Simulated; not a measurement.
# Sr2Co2O6, r2SCAN +U: a self-consistent calculation at fixed positions

Program: an electronic-structure code (development build), plane waves with its own PAW datasets. The cell matches entry 1551939 of the Crystallography Open Database, at 1.012 times its volume per atom.

## Input

Lengths are in Å, energies in eV and positions fractional. Keys for the starting density, mixing and convergence are left out.

```yaml
crystal:
  lattice:
    - [3.84359358, 0.0, 0.0]
    - [0.0, 7.68718716, 0.0]
    - [0.0, 0.0, 3.84359358]
  atoms:
    - { symbol: Sr, position: [0.0, 0.0, 0.0] }
    - { symbol: Sr, position: [0.0, 0.5, 0.0] }
    - { symbol: Co, position: [0.5, 0.25, 0.5], spin: 3.0 }
    - { symbol: Co, position: [0.5, 0.75, 0.5], spin: 3.0 }
    - { symbol: O, position: [0.5, 0.25, 0.0] }
    - { symbol: O, position: [0.5, 0.75, 0.0] }
    - { symbol: O, position: [0.0, 0.25, 0.5] }
    - { symbol: O, position: [0.0, 0.75, 0.5] }
    - { symbol: O, position: [0.5, 0.0, 0.5] }
    - { symbol: O, position: [0.5, 0.5, 0.5] }
kpoints:
  mp_grid: { grid: [5, 3, 5], shift: [0.0, 0.5, 0.0] }
magnetization:
  spin_polarized: true
scf:
  occupations: { method: fermi_dirac }
hamiltonian:
  pseudopotentials: { kind: paw }
  xc: r2scan
  hubbard:
    projectors: all-electron-ortho-atomic
    sites: [{ species: Co, l: d, u_eff: 5.78 }]
basis:
  ecutwfc: 500
```

## Result

- Free energy: -20782.9422 eV per cell, -2078.2942 eV per atom (its zero depends on the PAW datasets)
- Energy extrapolated to zero smearing: -20782.8789 eV per cell
- Valence electrons: 90
- k-points at the start of the run: 38 (the crystal's symmetry wasn't imposed)
- Spin: collinear
- Total spin moment of the cell: about 2.0 μB

Electrons near each atom are the smooth valence density's integral over a sphere (radii in Å: Sr 1.40, Co 1.39, O 0.95). The spheres may overlap, only waves up to 11 Å⁻¹ are summed, and the values aren't ionic charges. The spin moments are the program's own, from other spheres that don't overlap.

| Atom | Electrons | Spin moment, μB |
|---|---|---|
| Sr 1 | 8.00 | 0.01 |
| Sr 2 | 8.00 | 0.01 |
| Co 3 | 17.57 | 2.11 |
| Co 4 | 17.57 | 2.11 |
| O 5 | 5.67 | -0.41 |
| O 6 | 5.67 | -0.41 |
| O 7 | 5.67 | -0.41 |
| O 8 | 5.67 | -0.41 |
| O 9 | 5.67 | -0.40 |
| O 10 | 5.67 | -0.40 |

Long-wave Fourier components of the smooth valence density, as its integral over the cell times exp(-iG·r), in electrons:

| h k l | d, Å | Re | Im |
|---|---|---|---|
| 0 0 1 | 3.844 | -25.6 | 0.00 |
| 0 2 0 | 3.844 | -25.5 | 0.00 |
| 1 0 0 | 3.844 | -25.6 | 0.00 |
| 0 1 1 | 3.438 | 0.00 | 0.02 |
| 0 1 -1 | 3.438 | 0.00 | -0.02 |
| 0 2 1 | 2.718 | 23.2 | 0.00 |
| 0 2 -1 | 2.718 | 23.2 | 0.00 |
| 1 0 1 | 2.718 | 23.2 | 0.00 |
| 1 0 -1 | 2.718 | 23.2 | 0.00 |
| 1 2 0 | 2.718 | 23.2 | 0.00 |
| 1 -2 0 | 2.718 | 23.1 | 0.00 |
| 1 1 1 | 2.562 | 0.00 | -0.06 |
| 1 1 -1 | 2.562 | 0.00 | 0.06 |
| 1 -1 1 | 2.562 | 0.00 | 0.04 |

This state isn't known to be the ground state.
